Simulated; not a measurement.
# NSiC, PBE: a self-consistent calculation at fixed positions

Program: an electronic-structure code (development build), plane waves with its own PAW datasets. The cell is strained, with displaced atoms. It was generated, and needn't be a real material.

## Input

Lengths are in Å, energies in eV and positions fractional. Keys for the starting density, mixing and convergence are left out.

```yaml
crystal:
  lattice:
    - [0.024481, 2.221235, 2.123738]
    - [2.257704, -0.072344, 2.220562]
    - [2.128885, 2.189241, 0.056475]
  atoms:
    - { symbol: "N", position: [0.255833, 0.261391, 0.258005] }
    - { symbol: Si, position: [0.989753, 0.990745, 0.000359] }
    - { symbol: C, position: [0.759272, 0.750207, 0.752841] }
kpoints:
  mp_grid: { grid: [7, 7, 7], shift: [0.5, 0.0, 0.0] }
magnetization:
  spin_polarized: false
scf:
  occupations: { method: fermi_dirac }
  lower_state_search: "off"
hamiltonian:
  pseudopotentials: { kind: paw }
  xc: pbe
basis:
  ecutwfc: 420
```

## Result

- Free energy: -1264.7171 eV per cell, -421.5724 eV per atom (its zero depends on the PAW datasets)
- Energy extrapolated to zero smearing: -1264.6992 eV per cell
- Valence electrons: 13
- k-points at the start of the run: 172
- Spin: not polarised

Electrons near each atom are the smooth valence density's integral over a sphere (radii in Å: N 1.02, Si 1.40, C 1.06). The spheres may overlap, only waves up to 11 Å⁻¹ are summed, and the values aren't ionic charges.

| Atom | Electrons |
|---|---|
| N 1 | 5.13 |
| Si 2 | 6.09 |
| C 3 | 4.24 |

Long-wave Fourier components of the smooth valence density, as its integral over the cell times exp(-iG·r), in electrons:

| h k l | d, Å | Re | Im |
|---|---|---|---|
| 0 1 0 | 2.641 | 0.57 | -0.81 |
| 1 1 1 | 2.530 | 0.91 | 0.96 |
| 1 0 0 | 2.486 | 0.59 | -0.84 |
| 0 0 1 | 2.440 | 0.41 | -0.89 |
| 1 0 1 | 2.239 | -3.82 | 0.36 |
| 0 1 1 | 2.175 | -3.73 | 0.36 |
| 1 1 0 | 2.140 | -3.68 | 0.42 |
| 1 -1 0 | 1.598 | 1.82 | 0.01 |
| 1 2 1 | 1.582 | 1.79 | -0.39 |
| 0 1 -1 | 1.559 | 1.63 | -0.03 |
| 2 1 1 | 1.535 | 1.47 | -0.33 |
| 1 1 2 | 1.525 | 1.36 | -0.29 |
| 1 0 -1 | 1.474 | 1.24 | -0.02 |
| 1 -1 1 | 1.374 | -0.28 | -0.46 |

This state isn't known to be the ground state.
